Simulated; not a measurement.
# Cu2Ba2O2Pd, ωPBEh: a self-consistent calculation at fixed positions

Program: an electronic-structure code (development build), plane waves with its own PAW datasets. The cell is a known structure type with other elements put in, at an estimated volume. It was generated, and needn't be a real material.

## Input

Lengths are in Å, energies in eV and positions fractional. Keys for the starting density, mixing and convergence are left out.

```yaml
crystal:
  lattice:
    - [0.0, 4.204137, 0.0]
    - [4.204137, 0.0, 0.0]
    - [2.102068, 2.102068, -7.132093]
  atoms:
    - { symbol: Cu, position: [0.75, 0.25, 0.5] }
    - { symbol: Cu, position: [0.25, 0.75, 0.5] }
    - { symbol: Ba, position: [0.3652, 0.3652, 0.2696] }
    - { symbol: Ba, position: [0.6348, 0.6348, 0.7304] }
    - { symbol: O, position: [0.5, 0.0, 0.0] }
    - { symbol: O, position: [0.0, 0.5, 0.0] }
    - { symbol: Pd, position: [0.0, 0.0, 0.0] }
kpoints:
  mp_grid: { grid: [3, 3, 2], shift: [0, 0, 0] }
magnetization:
  spin_polarized: false
scf:
  occupations: { method: fermi_dirac }
hamiltonian:
  pseudopotentials: { kind: paw }
  xc: wpbeh
basis:
  ecutwfc: 420
```

## Result

The hybrid ran on the mesh above. Its free energy and density were then corrected to a 5×5×3 mesh, by adding the change that a PBE run showed between the two meshes.

- Free energy: -33253.2977 eV per cell, -4750.4711 eV per atom (its zero depends on the PAW datasets)
- Valence electrons: 88
- k-points at the start of the run: 8
- Spin: not polarised

Electrons near each atom are the smooth valence density's integral over a sphere (radii in Å: Cu 1.40, Ba 1.40, O 0.95, Pd 1.40). The spheres may overlap, only waves up to 11 Å⁻¹ are summed, and the values aren't ionic charges.

| Atom | Electrons |
|---|---|
| Cu 1 | 18.72 |
| Cu 2 | 18.72 |
| Ba 3 | 7.59 |
| Ba 4 | 7.59 |
| O 5 | 5.61 |
| O 6 | 5.61 |
| Pd 7 | 17.33 |

Long-wave Fourier components of the smooth valence density, as its integral over the cell times exp(-iG·r), in electrons:

| h k l | d, Å | Re | Im |
|---|---|---|---|
| 0 0 1 | 7.132 | -9.95 | 0.00 |
| 0 1 0 | 4.033 | 6.85 | 0.00 |
| 0 1 1 | 4.033 | 6.85 | 0.00 |
| 1 0 0 | 4.033 | 6.85 | 0.00 |
| 1 0 1 | 4.033 | 6.85 | 0.00 |
| 0 0 2 | 3.566 | 45.6 | 0.00 |
| 0 1 2 | 3.150 | 18.1 | 0.00 |
| 1 0 2 | 3.150 | 18.1 | 0.00 |
| 0 1 -1 | 3.150 | 18.1 | 0.00 |
| 1 0 -1 | 3.150 | 18.1 | 0.00 |
| 1 -1 0 | 2.973 | -19.8 | 0.00 |
| 1 1 1 | 2.973 | -19.8 | 0.00 |
| 1 1 2 | 2.744 | 29.6 | 0.00 |
| 1 -1 1 | 2.744 | 29.6 | 0.00 |

This state isn't known to be the ground state.
